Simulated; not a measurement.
# Tm4Pt8, r2SCAN +U: a self-consistent calculation at fixed positions

Program: an electronic-structure code (development build), plane waves with its own PAW datasets. The cell matches entry 2310232 of the Crystallography Open Database, at 1.034 times its volume per atom.

## Input

Lengths are in Å, energies in eV and positions fractional. Keys for the starting density, mixing and convergence are left out.

```yaml
crystal:
  lattice:
    - [3.82041568, 7.64083136, 3.82041568]
    - [3.82041568, 0.0, 3.82041568]
    - [-3.82041568, 0.0, 3.82041568]
  atoms:
    - { symbol: Tm, position: [0.0, 0.0, 0.0], spin: 2.0 }
    - { symbol: Tm, position: [0.5, 0.0, 0.5], spin: 2.0 }
    - { symbol: Tm, position: [0.25, 0.25, 0.0], spin: 2.0 }
    - { symbol: Tm, position: [0.75, 0.25, 0.5], spin: 2.0 }
    - { symbol: Pt, position: [0.125, 0.625, 0.5] }
    - { symbol: Pt, position: [0.625, 0.625, 0.0] }
    - { symbol: Pt, position: [0.375, 0.625, 0.75] }
    - { symbol: Pt, position: [0.875, 0.625, 0.25] }
    - { symbol: Pt, position: [0.375, 0.625, 0.25] }
    - { symbol: Pt, position: [0.875, 0.625, 0.75] }
    - { symbol: Pt, position: [0.125, 0.125, 0.5] }
    - { symbol: Pt, position: [0.625, 0.125, 0.0] }
kpoints:
  mp_grid: { grid: [3, 4, 4], shift: [0.5, 0.5, 0.0] }
magnetization:
  spin_polarized: true
scf:
  occupations: { method: fermi_dirac }
hamiltonian:
  pseudopotentials: { kind: paw }
  xc: r2scan
  hubbard:
    projectors: all-electron-ortho-atomic
    sites: [{ species: Tm, l: f, u: 6.95, j: 0.95 }]
basis:
  ecutwfc: 500
```

## Result

- Free energy: -151999.3591 eV per cell, -12666.6133 eV per atom (its zero depends on the PAW datasets)
- Energy extrapolated to zero smearing: -151999.2456 eV per cell
- Valence electrons: 236
- k-points at the start of the run: 24 (the crystal's symmetry wasn't imposed)
- Spin: collinear

Electrons near each atom are the smooth valence density's integral over a sphere (radii in Å: Tm 1.40, Pt 1.40). The spheres may overlap, only waves up to 11 Å⁻¹ are summed, and the values aren't ionic charges. The spin moments are the program's own, from other spheres that don't overlap.

| Atom | Electrons | Spin moment, μB |
|---|---|---|
| Tm 1 | 20.63 | 2.05 |
| Tm 2 | 20.63 | 2.05 |
| Tm 3 | 20.63 | 2.05 |
| Tm 4 | 20.63 | 2.05 |
| Pt 5 | 17.20 | -0.01 |
| Pt 6 | 17.20 | -0.01 |
| Pt 7 | 17.20 | -0.01 |
| Pt 8 | 17.20 | -0.01 |
| Pt 9 | 17.20 | -0.01 |
| Pt 10 | 17.20 | -0.01 |
| Pt 11 | 17.20 | -0.01 |
| Pt 12 | 17.20 | -0.01 |

Long-wave Fourier components of the smooth valence density, as its integral over the cell times exp(-iG·r), in electrons:

| h k l | d, Å | Re | Im |
|---|---|---|---|
| 0 1 0 | 4.411 | -2.79 | 2.79 |
| 1 0 1 | 4.411 | -2.80 | 2.80 |
| 1 0 -1 | 4.411 | -2.80 | 2.80 |
| 2 1 0 | 4.411 | -2.79 | -2.79 |
| 0 0 2 | 2.701 | 57.9 | 0.00 |
| 1 -1 1 | 2.701 | 57.9 | 0.00 |
| 1 -1 -1 | 2.701 | 57.9 | 0.00 |
| 2 2 0 | 2.701 | 57.9 | 0.00 |
| 3 1 -1 | 2.701 | 57.9 | 0.00 |
| 3 1 1 | 2.701 | 57.9 | 0.00 |
| 0 1 2 | 2.304 | 48.6 | -48.6 |
| 0 1 -2 | 2.304 | 48.6 | -48.6 |
| 1 2 1 | 2.304 | 48.5 | 48.5 |
| 1 2 -1 | 2.304 | 48.5 | 48.5 |

This state isn't known to be the ground state. An open f shell has many self-consistent states, and a run often ends in a higher one.
